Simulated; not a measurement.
# Zn3Ti, r2SCAN: a self-consistent calculation at fixed positions

Program: an electronic-structure code (development build), plane waves with its own PAW datasets. The cell is a known structure type with other elements put in, then strained and with its atoms displaced. It was generated, and needn't be a real material.

## Input

Lengths are in Å, energies in eV and positions fractional. Keys for the starting density, mixing and convergence are left out.

```yaml
crystal:
  lattice:
    - [3.893617, -0.010411, -0.002535]
    - [-0.010411, 3.968505, -0.022214]
    - [-0.002535, -0.022214, 3.967841]
  atoms:
    - { symbol: Zn, position: [0.014736, 0.525916, 0.502303] }
    - { symbol: Zn, position: [0.505797, 0.974444, 0.517066] }
    - { symbol: Zn, position: [0.490204, 0.504333, 0.004725] }
    - { symbol: Ti, position: [0.967403, 0.985754, 0.000436] }
kpoints:
  mp_grid: { grid: [5, 5, 5], shift: [0.0, 0.0, 0.5] }
magnetization:
  spin_polarized: false
scf:
  occupations: { method: fermi_dirac }
  lower_state_search: "off"
hamiltonian:
  pseudopotentials: { kind: paw }
  xc: r2scan
basis:
  ecutwfc: 500
```

## Result

- Free energy: -12482.0831 eV per cell, -3120.5208 eV per atom (its zero depends on the PAW datasets)
- Energy extrapolated to zero smearing: -12482.0314 eV per cell
- Valence electrons: 48
- k-points at the start of the run: 63
- Spin: not polarised

Electrons near each atom are the smooth valence density's integral over a sphere (radii in Å: Zn 1.40, Ti 1.40). The spheres may overlap, only waves up to 11 Å⁻¹ are summed, and the values aren't ionic charges.

| Atom | Electrons |
|---|---|
| Zn 1 | 11.40 |
| Zn 2 | 11.42 |
| Zn 3 | 11.38 |
| Ti 4 | 10.78 |

Long-wave Fourier components of the smooth valence density, as its integral over the cell times exp(-iG·r), in electrons:

| h k l | d, Å | Re | Im |
|---|---|---|---|
| 0 1 0 | 3.968 | -0.86 | 4.17 |
| 0 0 1 | 3.968 | -0.79 | 0.87 |
| 1 0 0 | 3.894 | -1.07 | 0.66 |
| 0 1 -1 | 2.822 | -1.15 | -2.76 |
| 0 1 1 | 2.790 | -1.47 | -0.80 |
| 1 -1 0 | 2.787 | -1.25 | 2.51 |
| 1 0 -1 | 2.781 | -1.45 | 1.86 |
| 1 0 1 | 2.777 | -1.53 | 0.81 |
| 1 1 0 | 2.772 | -1.33 | 3.30 |
| 1 -1 1 | 2.288 | 26.4 | -0.68 |
| 1 1 -1 | 2.282 | 26.1 | 2.00 |
| 1 -1 -1 | 2.273 | 26.5 | 1.45 |
| 1 1 1 | 2.263 | 26.0 | -0.15 |
| 0 2 0 | 1.984 | 23.0 | 0.49 |

This state isn't known to be the ground state.
